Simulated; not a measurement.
# TiRhF6, LDA with spin-orbit coupling: a self-consistent calculation at fixed positions

Program: an electronic-structure code (development build), plane waves with its own PAW datasets. The cell is a known structure type with other elements put in, then strained and with its atoms displaced. It was generated, and needn't be a real material.

## Input

Lengths are in Å, energies in eV and positions fractional. Keys for the starting density, mixing and convergence are left out.

```yaml
crystal:
  lattice:
    - [2.511833, 4.240509, -0.032586]
    - [-2.498356, 4.232728, -0.083933]
    - [0.041735, -2.884977, 4.735301]
  atoms:
    - { symbol: Ti, position: [0.478963, 0.510513, 0.490521], spin: 1, spin_axis: [0.00753, -0.52028, 0.85396] }
    - { symbol: Rh, position: [0.001714, 0.003022, 0.993787], spin: 1, spin_axis: [0.00753, -0.52028, 0.85396] }
    - { symbol: F, position: [0.200639, 0.883173, 0.751547] }
    - { symbol: F, position: [0.607643, 0.242139, 0.748116] }
    - { symbol: F, position: [0.854407, 0.655966, 0.775666] }
    - { symbol: F, position: [0.753116, 0.11836, 0.233618] }
    - { symbol: F, position: [0.349259, 0.766395, 0.221434] }
    - { symbol: F, position: [0.10216, 0.351311, 0.225808] }
kpoints:
  mp_grid: { grid: [4, 5, 4], shift: [0.0, 0.0, 0.5] }
magnetization:
  noncollinear: true
  spin_orbit: true
scf:
  occupations: { method: cold, width: 0.0992 }
hamiltonian:
  pseudopotentials: { kind: paw_fr }
  xc: lda
basis:
  ecutwfc: 420
```

## Result

- Free energy: -13493.6443 eV per cell, -1686.7055 eV per atom (its zero depends on the PAW datasets)
- Energy extrapolated to zero smearing: -13493.6412 eV per cell
- Valence electrons: 71
- k-points at the start of the run: 80
- Spin: spinor wavefunctions
- Total spin moment of the cell: about (0.1, -0.2, 1.0) μB

Electrons near each atom are the smooth valence density's integral over a sphere (radii in Å: Ti 1.40, Rh 1.40, F 0.96). The spheres may overlap, only waves up to 11 Å⁻¹ are summed, and the values aren't ionic charges. The spin moments are the program's own, under a smooth weight round each atom that overlaps its neighbours', so an atom can show some of a neighbour's spin and they needn't add up to the total.

| Atom | Electrons | Spin moment (x, y, z), μB |
|---|---|---|
| Ti 1 | 11.08 | 0.04, -0.17, 0.76 |
| Rh 2 | 18.25 | 0.00, -0.01, 0.04 |
| F 3 | 6.86 | 0.00, -0.01, 0.04 |
| F 4 | 6.69 | 0.00, -0.01, 0.04 |
| F 5 | 6.78 | 0.00, -0.01, 0.04 |
| F 6 | 6.73 | 0.00, -0.01, 0.04 |
| F 7 | 6.76 | 0.00, -0.01, 0.04 |
| F 8 | 6.86 | 0.00, -0.01, 0.04 |

Long-wave Fourier components of the smooth valence density, as its integral over the cell times exp(-iG·r), in electrons:

| h k l | d, Å | Re | Im |
|---|---|---|---|
| 0 0 1 | 4.694 | 8.11 | 0.12 |
| 1 0 0 | 4.133 | 6.44 | -0.89 |
| 1 1 -1 | 4.086 | 7.10 | -1.42 |
| 0 1 0 | 4.082 | 7.06 | 0.39 |
| 0 1 -1 | 3.725 | 25.6 | -0.85 |
| 1 0 -1 | 3.675 | 25.9 | 0.52 |
| 1 1 0 | 3.587 | 25.4 | 1.04 |
| 1 1 -2 | 2.744 | 12.2 | -0.11 |
| 1 0 1 | 2.734 | 12.5 | 0.86 |
| 0 1 1 | 2.685 | 10.7 | 0.84 |
| 1 -1 0 | 2.505 | 3.94 | -0.46 |
| 2 1 -1 | 2.463 | -1.01 | -3.72 |
| 1 2 -1 | 2.456 | 2.89 | -1.70 |
| 0 1 -2 | 2.391 | 1.77 | 1.23 |

This state isn't known to be the ground state.
